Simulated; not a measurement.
# Ag2As2Se4, PBE: a self-consistent calculation at fixed positions

Program: an electronic-structure code (development build), plane waves with its own PAW datasets. The cell is disordered. It was generated, and needn't be a real material.

## Input

Lengths are in Å, energies in eV and positions fractional. Keys for the starting density, mixing and convergence are left out.

```yaml
crystal:
  lattice:
    - [5.756999, 0.002091, 0.28575]
    - [-0.619695, 5.332385, -1.146574]
    - [0.798848, -0.834302, 6.437545]
  atoms:
    - { symbol: Ag, position: [0.069351, 0.887961, 0.594056] }
    - { symbol: Ag, position: [0.316995, 0.516936, 0.156702] }
    - { symbol: As, position: [0.50672, 0.218756, 0.706502] }
    - { symbol: As, position: [0.414468, 0.081403, 0.277288] }
    - { symbol: Se, position: [0.842168, 0.367388, 0.405644] }
    - { symbol: Se, position: [0.452567, 0.752821, 0.801096] }
    - { symbol: Se, position: [0.831167, 0.831342, 0.204568] }
    - { symbol: Se, position: [0.869941, 0.31311, 0.962386] }
kpoints:
  mp_grid: { grid: [3, 4, 3], shift: [0.5, 0.5, 0.0] }
magnetization:
  spin_polarized: false
scf:
  occupations: { method: fermi_dirac }
  lower_state_search: "off"
hamiltonian:
  pseudopotentials: { kind: paw }
  xc: pbe
basis:
  ecutwfc: 420
```

## Result

- Free energy: -46767.0284 eV per cell, -5845.8785 eV per atom (its zero depends on the PAW datasets)
- Energy extrapolated to zero smearing: -46766.9579 eV per cell
- Valence electrons: 132
- k-points at the start of the run: 18
- Spin: not polarised

Electrons near each atom are the smooth valence density's integral over a sphere (radii in Å: Ag 1.40, As 1.40, Se 1.40). The spheres may overlap, only waves up to 11 Å⁻¹ are summed, and the values aren't ionic charges.

| Atom | Electrons |
|---|---|
| Ag 1 | 17.84 |
| Ag 2 | 17.87 |
| As 3 | 13.71 |
| As 4 | 13.65 |
| Se 5 | 14.75 |
| Se 6 | 14.75 |
| Se 7 | 14.73 |
| Se 8 | 14.77 |

Long-wave Fourier components of the smooth valence density, as the integral over the cell of the density times exp(-iG·r), in electrons:

| h k l | d, Å | Re | Im |
|---|---|---|---|
| 0 0 1 | 6.084 | 0.09 | -9.72 |
| 1 0 0 | 5.666 | -5.22 | 1.78 |
| 0 1 0 | 5.143 | 2.25 | -3.47 |
| 0 1 -1 | 4.781 | -14.2 | -8.87 |
| 1 0 1 | 4.465 | -5.68 | -7.50 |
| 1 -1 1 | 4.012 | 6.94 | 24.6 |
| 1 -1 0 | 3.947 | -13.2 | -6.23 |
| 1 0 -1 | 3.888 | -12.6 | 8.54 |
| 1 1 0 | 3.683 | 13.1 | 2.77 |
| 0 1 1 | 3.412 | -17.0 | 8.34 |
| 1 1 -1 | 3.377 | -17.0 | -19.8 |
| 0 1 -2 | 3.105 | -28.7 | -6.30 |
| 0 0 2 | 3.042 | -22.1 | -9.52 |
| 1 1 1 | 2.965 | 9.58 | 16.5 |

This state isn't known to be the ground state.
